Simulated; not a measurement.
# Br6Ir2, r2SCANh: a self-consistent calculation at fixed positions

Program: an electronic-structure code (development build), plane waves with its own PAW datasets. The cell is strained, with displaced atoms. It was generated, and needn't be a real material.

## Input

Lengths are in Å, energies in eV and positions fractional. Keys for the starting density, mixing and convergence are left out.

```yaml
crystal:
  lattice:
    - [6.341836, 0.003195, -0.004861]
    - [3.168133, -5.483185, -0.00512]
    - [2.050822, -0.001911, -6.013389]
  atoms:
    - { symbol: Br, position: [0.401551, 0.640437, 0.228554] }
    - { symbol: Br, position: [0.944106, 0.650348, 0.740334] }
    - { symbol: Br, position: [0.553806, 0.34427, 0.797747] }
    - { symbol: Br, position: [0.067863, 0.321795, 0.234821] }
    - { symbol: Ir, position: [0.172649, 0.666007, 0.975712] }
    - { symbol: Ir, position: [0.856608, 0.326945, 0.005262] }
    - { symbol: Br, position: [0.240709, 0.002367, 0.784893] }
    - { symbol: Br, position: [0.748407, 0.976391, 0.267014] }
kpoints:
  mp_grid: { grid: [2, 2, 2], shift: [0, 0, 0] }
magnetization:
  spin_polarized: false
scf:
  occupations: { method: gaussian, width: 0.182 }
hamiltonian:
  pseudopotentials: { kind: paw }
  xc: r2scanh
basis:
  ecutwfc: 500
```

## Result

The hybrid ran on the mesh above. Its free energy and density were then corrected to a 4×4×3 mesh, by adding the change that an r2SCAN run showed between the two meshes.

- Free energy: -40652.1867 eV per cell, -5081.5233 eV per atom (its zero depends on the PAW datasets)
- Valence electrons: 76
- k-points at the start of the run: 8
- Spin: not polarised

Electrons near each atom are the smooth valence density's integral over a sphere (radii in Å: Br 1.40, Ir 1.40). The spheres may overlap, only waves up to 11 Å⁻¹ are summed, and the values aren't ionic charges.

| Atom | Electrons |
|---|---|
| Br 1 | 6.18 |
| Br 2 | 6.15 |
| Br 3 | 6.28 |
| Br 4 | 6.29 |
| Ir 5 | 16.07 |
| Ir 6 | 15.97 |
| Br 7 | 6.23 |
| Br 8 | 6.03 |

Long-wave Fourier components of the smooth valence density, as the integral over the cell of the density times exp(-iG·r), in electrons:

| h k l | d, Å | Re | Im |
|---|---|---|---|
| 0 0 1 | 6.012 | 32.3 | 1.36 |
| 0 1 0 | 5.485 | -14.9 | -0.39 |
| 1 0 0 | 5.267 | 15.9 | -3.01 |
| 1 1 0 | 5.262 | 13.3 | 0.40 |
| 1 0 1 | 4.672 | 16.4 | -2.27 |
| 1 1 1 | 4.671 | 11.6 | -1.65 |
| 0 1 1 | 4.054 | -14.4 | -2.70 |
| 0 1 -1 | 4.050 | -10.5 | -0.51 |
| 1 0 -1 | 3.500 | 7.88 | -2.94 |
| 1 1 -1 | 3.497 | 13.7 | -2.47 |
| 1 -1 0 | 3.124 | -19.7 | 2.54 |
| 1 2 0 | 3.121 | -23.1 | 0.48 |
| 2 1 1 | 3.118 | 16.6 | -2.54 |
| 0 0 2 | 3.006 | 3.47 | 4.12 |

This state isn't known to be the ground state.
